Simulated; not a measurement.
# Ag2Fe2S4, r2SCAN: a self-consistent calculation at fixed positions

Program: an electronic-structure code (development build), plane waves with its own PAW datasets. The cell is strained, with displaced atoms. It was generated, and needn't be a real material.

## Input

Lengths are in Å, energies in eV and positions fractional. Keys for the starting density, mixing and convergence are left out.

```yaml
crystal:
  lattice:
    - [-0.03841, 5.610772, 0.053248]
    - [5.623077, -0.03841, -0.007107]
    - [2.799423, 2.733061, -5.534115]
  atoms:
    - { symbol: Ag, position: [0.022148, 0.017174, 0.98478] }
    - { symbol: Ag, position: [0.734256, 0.259558, 0.505984] }
    - { symbol: Fe, position: [0.545517, 0.546715, 0.976631] }
    - { symbol: Fe, position: [0.27285, 0.767892, 0.494378] }
    - { symbol: S, position: [0.39346, 0.419944, 0.750747] }
    - { symbol: S, position: [0.555277, 0.135006, 0.26781] }
    - { symbol: S, position: [0.883404, 0.87239, 0.743751] }
    - { symbol: S, position: [0.15526, 0.604218, 0.27926] }
kpoints:
  mp_grid: { grid: [4, 4, 3], shift: [0.5, 0.5, 0.5] }
magnetization:
  spin_polarized: false
scf:
  occupations: { method: fermi_dirac }
  lower_state_search: "off"
hamiltonian:
  pseudopotentials: { kind: paw }
  xc: r2scan
basis:
  ecutwfc: 500
```

## Result

- Free energy: -27801.9809 eV per cell, -3475.2476 eV per atom (its zero depends on the PAW datasets)
- Energy extrapolated to zero smearing: -27801.8569 eV per cell
- Valence electrons: 94
- k-points at the start of the run: 24
- Spin: not polarised

Electrons near each atom are the smooth valence density's integral over a sphere (radii in Å: Ag 1.40, Fe 1.40, S 1.32). The spheres may overlap, only waves up to 11 Å⁻¹ are summed, and the values aren't ionic charges.

| Atom | Electrons |
|---|---|
| Ag 1 | 17.97 |
| Ag 2 | 18.10 |
| Fe 3 | 15.59 |
| Fe 4 | 15.69 |
| S 5 | 5.36 |
| S 6 | 5.39 |
| S 7 | 5.44 |
| S 8 | 5.27 |

Long-wave Fourier components of the smooth valence density, as its integral over the cell times exp(-iG·r), in electrons:

| h k l | d, Å | Re | Im |
|---|---|---|---|
| 0 0 1 | 5.556 | -1.75 | 3.89 |
| 1 0 0 | 5.046 | -2.79 | 2.00 |
| 0 1 1 | 5.022 | 1.40 | 3.52 |
| 0 1 0 | 5.012 | 1.95 | 0.40 |
| 1 0 1 | 4.970 | 2.37 | 0.81 |
| 1 -1 0 | 3.999 | 0.79 | -2.57 |
| 1 1 1 | 3.944 | -0.95 | -3.31 |
| 1 -1 -1 | 3.269 | 51.5 | -12.8 |
| 1 1 0 | 3.234 | 47.8 | -0.95 |
| 1 -1 1 | 3.222 | 49.7 | 15.4 |
| 1 1 2 | 3.199 | 47.4 | -17.7 |
| 1 0 -1 | 3.119 | 7.36 | -0.33 |
| 0 1 2 | 3.097 | 0.79 | -0.92 |
| 0 1 -1 | 3.090 | 1.95 | 3.86 |

This state isn't known to be the ground state.
